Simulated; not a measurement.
# LuCo2, r2SCANh: a self-consistent calculation at fixed positions

Program: an electronic-structure code (development build), plane waves with its own PAW datasets. The cell is a known structure type with other elements put in, at an estimated volume. It was generated, and needn't be a real material.

## Input

Lengths are in Å, energies in eV and positions fractional. Keys for the starting density, mixing and convergence are left out.

```yaml
crystal:
  lattice:
    - [0.0, 2.759284, 2.759284]
    - [2.759284, 0.0, 2.759284]
    - [2.759284, 2.759284, 0.0]
  atoms:
    - { symbol: Lu, position: [0.0, 0.0, 0.0] }
    - { symbol: Co, position: [0.25, 0.25, 0.25] }
    - { symbol: Co, position: [0.75, 0.75, 0.75] }
kpoints:
  mp_grid: { grid: [3, 3, 3], shift: [0, 0, 0] }
magnetization:
  spin_polarized: false
scf:
  occupations: { method: fermi_dirac }
hamiltonian:
  pseudopotentials: { kind: paw }
  xc: r2scanh
basis:
  ecutwfc: 500
```

## Result

The hybrid ran on the mesh above. Its free energy and density were then corrected to a 6×6×6 mesh, by adding the change that an r2SCAN run showed between the two meshes.

- Free energy: -24997.8207 eV per cell, -8332.6069 eV per atom (its zero depends on the PAW datasets)
- Valence electrons: 59
- k-points at the start of the run: 4
- Spin: not polarised

Electrons near each atom are the smooth valence density's integral over a sphere (radii in Å: Lu 1.40, Co 1.39). The spheres may overlap, only waves up to 11 Å⁻¹ are summed, and the values aren't ionic charges.

| Atom | Electrons |
|---|---|
| Lu 1 | 23.84 |
| Co 2 | 17.08 |
| Co 3 | 17.08 |

Long-wave Fourier components of the smooth valence density, as the integral over the cell of the density times exp(-iG·r), in electrons:

| h k l | d, Å | Re | Im |
|---|---|---|---|
| 0 0 1 | 3.186 | 17.9 | 0.00 |
| 0 1 0 | 3.186 | 17.9 | 0.00 |
| 1 0 0 | 3.186 | 17.9 | 0.00 |
| 1 1 1 | 3.186 | 17.9 | 0.00 |
| 0 1 1 | 2.759 | -7.83 | 0.00 |
| 1 0 1 | 2.759 | -7.83 | 0.00 |
| 1 1 0 | 2.759 | -7.83 | 0.00 |
| 0 1 -1 | 1.951 | 31.1 | 0.00 |
| 1 0 -1 | 1.951 | 31.1 | 0.00 |
| 1 1 2 | 1.951 | 31.1 | 0.00 |
| 1 -1 0 | 1.951 | 31.1 | 0.00 |
| 1 2 1 | 1.951 | 31.1 | 0.00 |
| 2 1 1 | 1.951 | 31.1 | 0.00 |
| 1 1 -1 | 1.664 | 9.96 | 0.00 |

This state isn't known to be the ground state. Spin polarisation was switched off, and a magnetic state may lie much lower.
